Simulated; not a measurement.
# Se3SSnCdCu2, PBE: a self-consistent calculation at fixed positions

Program: an electronic-structure code (development build), plane waves with its own PAW datasets. The cell is a crystal's, with a point defect. It was generated, and needn't be a real material.

## Input

Lengths are in Å, energies in eV and positions fractional. Keys for the starting density, mixing and convergence are left out.

```yaml
crystal:
  lattice:
    - [-0.096323, 5.825957, -0.049751]
    - [5.793397, -0.096323, 0.000995]
    - [2.847565, 2.913444, -5.659636]
  atoms:
    - { symbol: Se, position: [0.431005, 0.385236, 0.723365] }
    - { symbol: S, position: [0.63292, 0.117085, 0.205599] }
    - { symbol: Se, position: [0.928387, 0.877239, 0.718752] }
    - { symbol: Se, position: [0.110526, 0.615186, 0.305246] }
    - { symbol: Sn, position: [0.481699, 0.463385, 0.991863] }
    - { symbol: Cd, position: [0.01023, 0.00241, 0.007845] }
    - { symbol: Cu, position: [0.760506, 0.191328, 0.52294] }
    - { symbol: Cu, position: [0.198262, 0.748604, 0.52929] }
kpoints:
  mp_grid: { grid: [4, 4, 3], shift: [0.0, 0.0, 0.0] }
magnetization:
  spin_polarized: false
scf:
  occupations: { method: gaussian, width: 0.0388 }
  lower_state_search: "off"
hamiltonian:
  pseudopotentials: { kind: paw }
  xc: pbe
total_charge: -1
basis:
  ecutwfc: 420
```

## Result

- Free energy: -44829.1354 eV per cell, -5603.6419 eV per atom (its zero depends on the PAW datasets)
- Energy extrapolated to zero smearing: -44829.1322 eV per cell
- Valence electrons: 127
- k-points at the start of the run: 26
- Spin: not polarised

Electrons near each atom are the smooth valence density's integral over a sphere (radii in Å: Se 1.40, S 1.32, Sn 1.40, Cd 1.40, Cu 1.40). The spheres may overlap, only waves up to 11 Å⁻¹ are summed, and the values aren't ionic charges.

| Atom | Electrons |
|---|---|
| Se 1 | 15.39 |
| S 2 | 5.46 |
| Se 3 | 15.61 |
| Se 4 | 15.23 |
| Sn 5 | 12.53 |
| Cd 6 | 18.93 |
| Cu 7 | 18.49 |
| Cu 8 | 19.17 |

Long-wave Fourier components of the smooth valence density, as its integral over the cell times exp(-iG·r), in electrons:

| h k l | d, Å | Re | Im |
|---|---|---|---|
| 0 0 1 | 5.635 | -13.9 | 15.3 |
| 1 0 1 | 5.210 | -10.2 | -7.04 |
| 0 1 1 | 5.151 | 8.99 | -2.68 |
| 0 1 0 | 5.151 | 4.80 | 4.97 |
| 1 0 0 | 5.137 | 20.1 | -6.74 |
| 1 -1 0 | 4.176 | 3.36 | -7.87 |
| 1 1 1 | 4.040 | -16.0 | 0.51 |
| 1 -1 1 | 3.375 | 57.2 | 29.2 |
| 1 -1 -1 | 3.336 | 43.3 | -32.8 |
| 1 1 2 | 3.302 | 47.4 | -34.8 |
| 1 1 0 | 3.265 | 57.8 | 47.0 |
| 1 0 2 | 3.182 | 11.4 | 4.76 |
| 0 1 2 | 3.152 | 12.3 | -16.4 |
| 0 1 -1 | 3.151 | -0.46 | -11.5 |

This state isn't known to be the ground state.
